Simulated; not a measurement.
# I4Tl2Ag2, PBE: a self-consistent calculation at fixed positions

Program: an electronic-structure code (development build), plane waves with its own PAW datasets. The cell is strained, with displaced atoms. It was generated, and needn't be a real material.

## Input

Lengths are in Å, energies in eV and positions fractional. Keys for the starting density, mixing and convergence are left out.

```yaml
crystal:
  lattice:
    - [-4.200199, 4.220846, 3.899874]
    - [4.260653, -4.086267, 3.819171]
    - [4.343465, 4.229533, -3.753349]
  atoms:
    - { symbol: I, position: [0.688231, 0.180776, 0.830194] }
    - { symbol: I, position: [0.175269, 0.272531, 0.488952] }
    - { symbol: I, position: [0.310398, 0.818697, 0.125363] }
    - { symbol: I, position: [0.816604, 0.685755, 0.499323] }
    - { symbol: Tl, position: [0.177851, 0.214823, 0.003211] }
    - { symbol: Tl, position: [0.724901, 0.746234, 0.971483] }
    - { symbol: Ag, position: [0.277, 0.776151, 0.550137] }
    - { symbol: Ag, position: [0.733563, 0.189039, 0.501527] }
kpoints:
  mp_grid: { grid: [3, 3, 3], shift: [0.5, 0.5, 0.0] }
magnetization:
  spin_polarized: false
scf:
  occupations: { method: fermi_dirac }
  lower_state_search: "off"
hamiltonian:
  pseudopotentials: { kind: paw }
  xc: pbe
basis:
  ecutwfc: 420
```

## Result

- Free energy: -68123.8457 eV per cell, -8515.4807 eV per atom (its zero depends on the PAW datasets)
- Energy extrapolated to zero smearing: -68123.8457 eV per cell
- Valence electrons: 132
- k-points at the start of the run: 14
- Spin: not polarised

Electrons near each atom are the smooth valence density's integral over a sphere (radii in Å: I 1.40, Tl 1.40, Ag 1.40). The spheres may overlap, only waves up to 11 Å⁻¹ are summed, and the values aren't ionic charges.

| Atom | Electrons |
|---|---|
| I 1 | 15.19 |
| I 2 | 15.06 |
| I 3 | 15.07 |
| I 4 | 15.06 |
| Tl 5 | 11.14 |
| Tl 6 | 11.11 |
| Ag 7 | 17.88 |
| Ag 8 | 18.05 |

Long-wave Fourier components of the smooth valence density, as its integral over the cell times exp(-iG·r), in electrons:

| h k l | d, Å | Re | Im |
|---|---|---|---|
| 0 0 1 | 6.127 | -23.8 | 8.50 |
| 1 -1 0 | 5.927 | -19.4 | 6.22 |
| 1 0 0 | 5.795 | 0.05 | 1.31 |
| 0 1 0 | 5.785 | 15.5 | 0.29 |
| 1 0 -1 | 5.702 | 7.72 | -0.90 |
| 0 1 -1 | 5.600 | -4.63 | 1.80 |
| 1 -1 -1 | 4.300 | 13.3 | 7.28 |
| 1 -1 1 | 4.221 | 11.7 | -5.43 |
| 1 1 -1 | 3.857 | 5.26 | -12.6 |
| 0 1 1 | 3.510 | 16.0 | 4.68 |
| 1 0 1 | 3.491 | -23.7 | -5.08 |
| 1 0 -2 | 3.429 | 39.5 | -4.37 |
| 2 -1 -1 | 3.399 | -24.1 | 5.75 |
| 2 -1 0 | 3.398 | 30.4 | -0.13 |

This state isn't known to be the ground state.
